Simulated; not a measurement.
# LaS2Rb, r2SCANh: a self-consistent calculation at fixed positions

Program: an electronic-structure code (development build), plane waves with its own PAW datasets. The cell is a known structure type with other elements put in, at an estimated volume. It was generated, and needn't be a real material.

## Input

Lengths are in Å, energies in eV and positions fractional. Keys for the starting density, mixing and convergence are left out.

```yaml
crystal:
  lattice:
    - [2.107566, 3.650409, 0.0]
    - [-2.107566, 3.650409, 0.0]
    - [0.0, -2.433606, 7.759456]
  atoms:
    - { symbol: La, position: [0.5, 0.5, 0.5] }
    - { symbol: S, position: [0.2321, 0.2321, 0.6963] }
    - { symbol: S, position: [0.7679, 0.7679, 0.3037] }
    - { symbol: Rb, position: [0.0, 0.0, 0.0] }
kpoints:
  mp_grid: { grid: [3, 3, 1], shift: [0, 0, 0] }
magnetization:
  spin_polarized: false
scf:
  occupations: { method: fermi_dirac, width: 0.0201 }
hamiltonian:
  pseudopotentials: { kind: paw }
  xc: r2scanh
basis:
  ecutwfc: 500
```

## Result

The hybrid ran on the mesh above. Its free energy and density were then corrected to a 5×5×3 mesh, by adding the change that an r2SCAN run showed between the two meshes.

- Free energy: -11362.7374 eV per cell, -2840.6844 eV per atom (its zero depends on the PAW datasets)
- Valence electrons: 32
- k-points at the start of the run: 4
- Spin: not polarised

Electrons near each atom are the smooth valence density's integral over a sphere (radii in Å: La 1.40, S 1.32, Rb 1.40). The spheres may overlap, only waves up to 11 Å⁻¹ are summed, and the values aren't ionic charges.

| Atom | Electrons |
|---|---|
| La 1 | 8.15 |
| S 2 | 5.41 |
| S 3 | 5.41 |
| Rb 4 | 7.47 |

Long-wave Fourier components of the smooth valence density, as its integral over the cell times exp(-iG·r), in electrons:

| h k l | d, Å | Re | Im |
|---|---|---|---|
| 0 0 1 | 7.760 | -5.00 | 0.00 |
| 0 0 2 | 3.880 | 5.07 | 0.00 |
| 1 1 -1 | 3.606 | 0.78 | 0.00 |
| 0 1 0 | 3.606 | 0.78 | 0.00 |
| 1 0 0 | 3.606 | 0.78 | 0.00 |
| 0 1 -1 | 3.483 | 3.29 | 0.00 |
| 1 0 -1 | 3.483 | 3.29 | 0.00 |
| 1 1 0 | 3.483 | 3.29 | 0.00 |
| 0 1 1 | 3.092 | 13.7 | 0.00 |
| 1 0 1 | 3.092 | 13.7 | 0.00 |
| 1 1 -2 | 3.092 | 13.7 | 0.00 |
| 0 1 -2 | 2.873 | 2.90 | 0.00 |
| 1 0 -2 | 2.873 | 2.90 | 0.00 |
| 1 1 1 | 2.873 | 2.90 | 0.00 |

This state isn't known to be the ground state.
